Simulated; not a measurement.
# O8Na8Cu8, r2SCAN: a self-consistent calculation at fixed positions

Program: an electronic-structure code (development build), plane waves with its own PAW datasets. The cell is strained, with displaced atoms. It was generated, and needn't be a real material.

## Input

Lengths are in Å, energies in eV and positions fractional. Keys for the starting density, mixing and convergence are left out.

```yaml
crystal:
  lattice:
    - [0.024896, -0.203401, 9.657644]
    - [4.544942, -4.215806, 2.522798]
    - [4.721132, 4.404445, -2.499159]
  atoms:
    - { symbol: O, position: [0.007301, 0.306933, 0.298451], spin: 0.0 }
    - { symbol: O, position: [0.463273, 0.356344, 0.280399], spin: 0.0 }
    - { symbol: O, position: [0.148997, 0.699065, 0.306899], spin: 0.0 }
    - { symbol: O, position: [0.643492, 0.730984, 0.33027], spin: 0.0 }
    - { symbol: O, position: [0.998882, 0.686002, 0.678257], spin: 0.0 }
    - { symbol: O, position: [0.503537, 0.729565, 0.706595], spin: 0.0 }
    - { symbol: O, position: [0.369123, 0.277392, 0.713955], spin: 0.0 }
    - { symbol: O, position: [0.866333, 0.296225, 0.687372], spin: 0.0 }
    - { symbol: Na, position: [0.093793, 0.304271, 0.669186], spin: 0.0 }
    - { symbol: Na, position: [0.599923, 0.330934, 0.696548], spin: 0.0 }
    - { symbol: Na, position: [0.259081, 0.317105, 0.341477], spin: 0.0 }
    - { symbol: Na, position: [0.763692, 0.269512, 0.335362], spin: 0.0 }
    - { symbol: Na, position: [0.422862, 0.681408, 0.329184], spin: 0.0 }
    - { symbol: Na, position: [0.923381, 0.682979, 0.335137], spin: 0.0 }
    - { symbol: Na, position: [0.271869, 0.664581, 0.675184], spin: 0.0 }
    - { symbol: Na, position: [0.760032, 0.690641, 0.679392], spin: 0.0 }
    - { symbol: Cu, position: [0.077221, 0.010744, 0.343124], spin: 1.0 }
    - { symbol: Cu, position: [0.54285, 0.015946, 0.305125], spin: 1.0 }
    - { symbol: Cu, position: [0.084994, 0.717303, 0.012741], spin: 1.0 }
    - { symbol: Cu, position: [0.58436, 0.686303, 0.00168], spin: 1.0 }
    - { symbol: Cu, position: [0.428749, 0.029606, 0.70649], spin: 1.0 }
    - { symbol: Cu, position: [0.926316, 0.998101, 0.713106], spin: 1.0 }
    - { symbol: Cu, position: [0.421117, 0.333355, 0.996289], spin: 1.0 }
    - { symbol: Cu, position: [0.935571, 0.302374, 0.023234], spin: 1.0 }
kpoints:
  mp_grid: { grid: [3, 3, 3], shift: [0.0, 0.0, 0.0] }
magnetization:
  spin_polarized: true
scf:
  occupations: { method: gaussian, width: 0.0263 }
hamiltonian:
  pseudopotentials: { kind: paw }
  xc: r2scan
basis:
  ecutwfc: 500
```

## Result

- Free energy: -69508.4433 eV per cell, -2896.1851 eV per atom (its zero depends on the PAW datasets)
- Energy extrapolated to zero smearing: -69508.4433 eV per cell
- Valence electrons: 272
- k-points at the start of the run: 14
- Spin: collinear, with every site's spin moment under 0.01 μB

Electrons near each atom are the smooth valence density's integral over a sphere (radii in Å: O 0.95, Na 1.40, Cu 1.40). The spheres may overlap, only waves up to 11 Å⁻¹ are summed, and the values aren't ionic charges.

| Atom | Electrons |
|---|---|
| O 1 | 5.73 |
| O 2 | 5.64 |
| O 3 | 5.65 |
| O 4 | 5.66 |
| O 5 | 5.60 |
| O 6 | 5.67 |
| O 7 | 5.97 |
| O 8 | 5.62 |
| Na 9 | 8.40 |
| Na 10 | 8.32 |
| Na 11 | 8.46 |
| Na 12 | 8.33 |
| Na 13 | 8.54 |
| Na 14 | 8.44 |
| Na 15 | 8.37 |
| Na 16 | 8.45 |
| Cu 17 | 18.87 |
| Cu 18 | 18.90 |
| Cu 19 | 18.53 |
| Cu 20 | 18.50 |
| Cu 21 | 20.19 |
| Cu 22 | 18.88 |
| Cu 23 | 18.93 |
| Cu 24 | 18.79 |

Long-wave Fourier components of the smooth valence density, as the integral over the cell of the density times exp(-iG·r), in electrons:

| h k l | d, Å | Re | Im |
|---|---|---|---|
| 1 0 0 | 8.240 | -1.15 | -6.15 |
| 0 0 1 | 6.402 | 0.01 | 0.61 |
| 1 0 -1 | 6.334 | 0.21 | 3.86 |
| 1 1 0 | 6.236 | 1.15 | 1.02 |
| 0 1 0 | 6.136 | 6.42 | -4.12 |
| 1 1 -1 | 4.986 | 8.57 | 2.83 |
| 0 1 1 | 4.630 | -31.3 | 4.51 |
| 1 0 1 | 4.330 | -8.84 | -0.55 |
| 2 1 0 | 4.291 | 76.9 | -4.54 |
| 2 1 -1 | 4.278 | 63.1 | -1.94 |
| 2 0 -1 | 4.268 | 63.4 | 3.79 |
| 0 1 -1 | 4.253 | -32.0 | -1.52 |
| 1 -1 0 | 4.193 | 7.33 | 1.11 |
| 2 0 0 | 4.120 | 80.4 | 6.28 |

This state isn't known to be the ground state.
